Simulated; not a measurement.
# O4K2F2S2, BLYP: a self-consistent calculation at fixed positions

Program: an electronic-structure code (development build), plane waves with its own PAW datasets. The cell is strained, with displaced atoms. It was generated, and needn't be a real material.

## Input

Lengths are in Å, energies in eV and positions fractional. Keys for the starting density, mixing and convergence are left out.

```yaml
crystal:
  lattice:
    - [7.301046, 0.053658, 0.183484]
    - [0.043646, 5.898758, -0.0724]
    - [-1.370659, -0.067656, 4.401845]
  atoms:
    - { symbol: O, position: [0.691458, 0.049168, 0.328036] }
    - { symbol: O, position: [0.29287, 0.548431, 0.681791] }
    - { symbol: O, position: [0.302314, 0.966449, 0.677651] }
    - { symbol: O, position: [0.682728, 0.4601, 0.323968] }
    - { symbol: K, position: [0.30339, 0.251877, 0.158807] }
    - { symbol: K, position: [0.719147, 0.748365, 0.847659] }
    - { symbol: F, position: [0.877322, 0.274261, 0.778306] }
    - { symbol: F, position: [0.11892, 0.756272, 0.200343] }
    - { symbol: S, position: [0.81676, 0.241104, 0.421472] }
    - { symbol: S, position: [0.166172, 0.735142, 0.551185] }
kpoints:
  mp_grid: { grid: [3, 3, 4], shift: [0.0, 0.0, 0.0] }
magnetization:
  spin_polarized: false
scf:
  occupations: { method: fermi_dirac }
  lower_state_search: "off"
hamiltonian:
  pseudopotentials: { kind: paw }
  xc: blyp
basis:
  ecutwfc: 420
```

## Result

- Free energy: -8799.6370 eV per cell, -879.9637 eV per atom (its zero depends on the PAW datasets)
- Energy extrapolated to zero smearing: -8799.6370 eV per cell
- Valence electrons: 68
- k-points at the start of the run: 19
- Spin: not polarised

Electrons near each atom are the smooth valence density's integral over a sphere (radii in Å: O 0.95, K 1.40, F 0.96, S 1.32). The spheres may overlap, only waves up to 11 Å⁻¹ are summed, and the values aren't ionic charges.

| Atom | Electrons |
|---|---|
| O 1 | 5.94 |
| O 2 | 5.90 |
| O 3 | 5.64 |
| O 4 | 5.74 |
| K 5 | 7.81 |
| K 6 | 7.80 |
| F 7 | 6.81 |
| F 8 | 6.83 |
| S 9 | 8.01 |
| S 10 | 7.76 |

Long-wave Fourier components of the smooth valence density, as its integral over the cell times exp(-iG·r), in electrons:

| h k l | d, Å | Re | Im |
|---|---|---|---|
| 1 0 0 | 7.025 | 2.22 | 0.25 |
| 0 1 0 | 5.897 | -1.00 | -0.21 |
| 1 1 0 | 4.532 | 7.14 | 1.24 |
| 1 -1 0 | 4.501 | -8.30 | -2.22 |
| 0 0 1 | 4.434 | -6.08 | -0.36 |
| 1 0 -1 | 4.319 | -1.71 | -1.81 |
| 0 1 -1 | 3.588 | 5.36 | 1.98 |
| 1 1 -1 | 3.534 | -22.5 | 1.76 |
| 2 0 0 | 3.513 | -27.3 | -0.36 |
| 0 1 1 | 3.501 | -5.76 | -0.09 |
| 1 -1 -1 | 3.437 | 21.3 | 0.13 |
| 1 0 1 | 3.358 | 2.67 | 1.04 |
| 2 0 -1 | 3.213 | 19.0 | 2.66 |
| 2 1 0 | 3.027 | 16.7 | -0.04 |

This state isn't known to be the ground state.
